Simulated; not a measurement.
# NiCa2N2, PBE: a self-consistent calculation at fixed positions

Program: an electronic-structure code (development build), plane waves with its own PAW datasets. The cell is a slab in vacuum. It was generated, and needn't be a real material.

## Input

Lengths are in Å, energies in eV and positions fractional. Keys for the starting density, mixing and convergence are left out.

```yaml
crystal:
  lattice:
    - [3.635814, 0.0, 0.0]
    - [1.813938, -6.437097, 0.0]
    - [0.0, 0.0, 19.94389453]
  atoms:
    - { symbol: Ni, position: [0.975324, 0.013814, 0.4261956], spin: 2.0 }
    - { symbol: Ca, position: [0.313879, 0.369614, 0.48844237] }
    - { symbol: Ca, position: [0.612869, 0.803454, 0.53467229] }
    - { symbol: "N", position: [0.115393, 0.743702, 0.44967164] }
    - { symbol: "N", position: [0.772707, 0.429508, 0.57380441] }
kpoints:
  mp_grid: { grid: [5, 3, 1], shift: [0.0, 0.0, 0.0] }
magnetization:
  spin_polarized: true
  magnetic_field: -9.47
scf:
  occupations: { method: methfessel_paxton, width: 0.0752 }
hamiltonian:
  pseudopotentials: { kind: paw }
  xc: pbe
efield:
  axis: 3
  dipole_correction: true
basis:
  ecutwfc: 420
```

## Result

- Free energy: -10237.6120 eV per cell, -2047.5224 eV per atom (its zero depends on the PAW datasets)
- Energy extrapolated to zero smearing: -10237.6121 eV per cell
- Valence electrons: 48
- k-points at the start of the run: 8
- Spin: collinear
- Total spin moment of the cell: about -2.1 μB

Electrons near each atom are the smooth valence density's integral over a sphere (radii in Å: Ni 1.38, Ca 1.40, N 1.02). The spheres may overlap, only waves up to 11 Å⁻¹ are summed, and the values aren't ionic charges. The spin moments are the program's own, from other spheres that don't overlap.

| Atom | Electrons | Spin moment, μB |
|---|---|---|
| Ni 1 | 17.53 | -0.62 |
| Ca 2 | 8.46 | 0.01 |
| Ca 3 | 8.46 | -0.01 |
| N 4 | 4.64 | -0.36 |
| N 5 | 4.39 | -0.99 |

Long-wave Fourier components of the smooth valence density, as its integral over the cell times exp(-iG·r), in electrons:

| h k l | d, Å | Re | Im |
|---|---|---|---|
| 0 0 1 | 19.944 | -44.5 | -5.90 |
| 0 0 2 | 9.972 | 34.9 | 10.4 |
| 0 0 3 | 6.648 | -21.8 | -12.5 |
| 0 1 0 | 6.437 | 9.07 | 3.02 |
| 0 1 1 | 6.126 | -7.94 | -11.4 |
| 0 1 -1 | 6.126 | -7.57 | 5.47 |
| 0 1 2 | 5.408 | 4.67 | 17.3 |
| 0 1 -2 | 5.408 | 3.62 | -11.8 |
| 0 0 4 | 4.986 | 8.12 | 11.8 |
| 0 1 3 | 4.625 | -0.27 | -19.1 |
| 0 1 -3 | 4.625 | 1.99 | 14.6 |
| 0 0 5 | 3.989 | 3.23 | -8.63 |
| 0 1 4 | 3.942 | -4.10 | 16.4 |
| 0 1 -4 | 3.942 | -8.01 | -13.5 |

This state isn't known to be the ground state.
